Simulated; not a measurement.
# Au3Pb3Y2Si4, a composed functional: a self-consistent calculation at fixed positions

Program: an electronic-structure code (development build), plane waves with its own PAW datasets. The cell is a stack of two films. It was generated, and needn't be a real material.

## Input

Lengths are in Å, energies in eV and positions fractional. Keys for the starting density, mixing and convergence are left out.

```yaml
crystal:
  lattice:
    - [3.810339, 0.000501, 0.045638]
    - [-0.000522, -3.848727, -0.053226]
    - [0.216988, 0.24306, 17.786304]
  atoms:
    - { symbol: Au, position: [0.063367, 0.320534, 0.142357] }
    - { symbol: Au, position: [0.081939, 0.293861, 0.333227] }
    - { symbol: Au, position: [0.076886, 0.303587, 0.529345] }
    - { symbol: Pb, position: [0.566601, 0.799196, 0.046695] }
    - { symbol: Pb, position: [0.59131, 0.791023, 0.242939] }
    - { symbol: Pb, position: [0.587532, 0.797835, 0.431518] }
    - { symbol: "Y", position: [0.18789, 0.957628, 0.684279] }
    - { symbol: "Y", position: [0.709352, 0.001387, 0.874783] }
    - { symbol: Si, position: [0.70306, 0.479219, 0.61578] }
    - { symbol: Si, position: [0.196809, 0.496117, 0.812845] }
    - { symbol: Si, position: [0.700878, 0.473385, 0.746949] }
    - { symbol: Si, position: [0.185905, 0.465323, 0.946721] }
kpoints:
  mp_grid: { grid: [5, 5, 1], shift: [0.0, 0.0, 0.5] }
magnetization:
  spin_polarized: false
scf:
  occupations: { method: fermi_dirac, width: 0.0368 }
  lower_state_search: "off"
hamiltonian:
  pseudopotentials: { kind: paw }
  xc:
    exchange: { pbe: { weight: 1.0, kappa: 0.79, mu: 0.275 } }
    correlation: pbe
basis:
  ecutwfc: 420
```

## Result

- Free energy: -86041.5546 eV per cell, -7170.1296 eV per atom (its zero depends on the PAW datasets)
- Energy extrapolated to zero smearing: -86041.5462 eV per cell
- Valence electrons: 137
- k-points at the start of the run: 13
- Spin: not polarised

Electrons near each atom are the smooth valence density's integral over a sphere (radii in Å: Au 1.40, Pb 1.40, Y 1.40, Si 1.40). The spheres may overlap, only waves up to 11 Å⁻¹ are summed, and the values aren't ionic charges.

| Atom | Electrons |
|---|---|
| Au 1 | 17.73 |
| Au 2 | 17.74 |
| Au 3 | 17.96 |
| Pb 4 | 12.01 |
| Pb 5 | 11.93 |
| Pb 6 | 11.92 |
| Y 7 | 9.06 |
| Y 8 | 9.07 |
| Si 9 | 3.79 |
| Si 10 | 3.89 |
| Si 11 | 3.92 |
| Si 12 | 3.38 |

Long-wave Fourier components of the smooth valence density, as its integral over the cell times exp(-iG·r), in electrons:

| h k l | d, Å | Re | Im |
|---|---|---|---|
| 0 0 1 | 17.777 | -9.31 | -22.1 |
| 0 0 2 | 8.889 | 0.58 | -3.29 |
| 0 0 3 | 5.926 | -7.01 | -3.01 |
| 0 0 4 | 4.444 | -5.27 | -7.29 |
| 0 1 0 | 3.848 | -0.65 | -12.1 |
| 1 0 0 | 3.809 | 14.6 | -4.83 |
| 0 1 -1 | 3.782 | 8.99 | 3.34 |
| 1 0 1 | 3.744 | -12.8 | 5.27 |
| 0 1 1 | 3.739 | -0.89 | 19.6 |
| 1 0 -1 | 3.707 | -11.5 | 13.0 |
| 0 1 -2 | 3.567 | 2.69 | -5.53 |
| 0 0 5 | 3.555 | -17.8 | 5.11 |
| 1 0 2 | 3.533 | -12.0 | -6.51 |
| 0 1 2 | 3.496 | -6.96 | 5.74 |

This state isn't known to be the ground state.
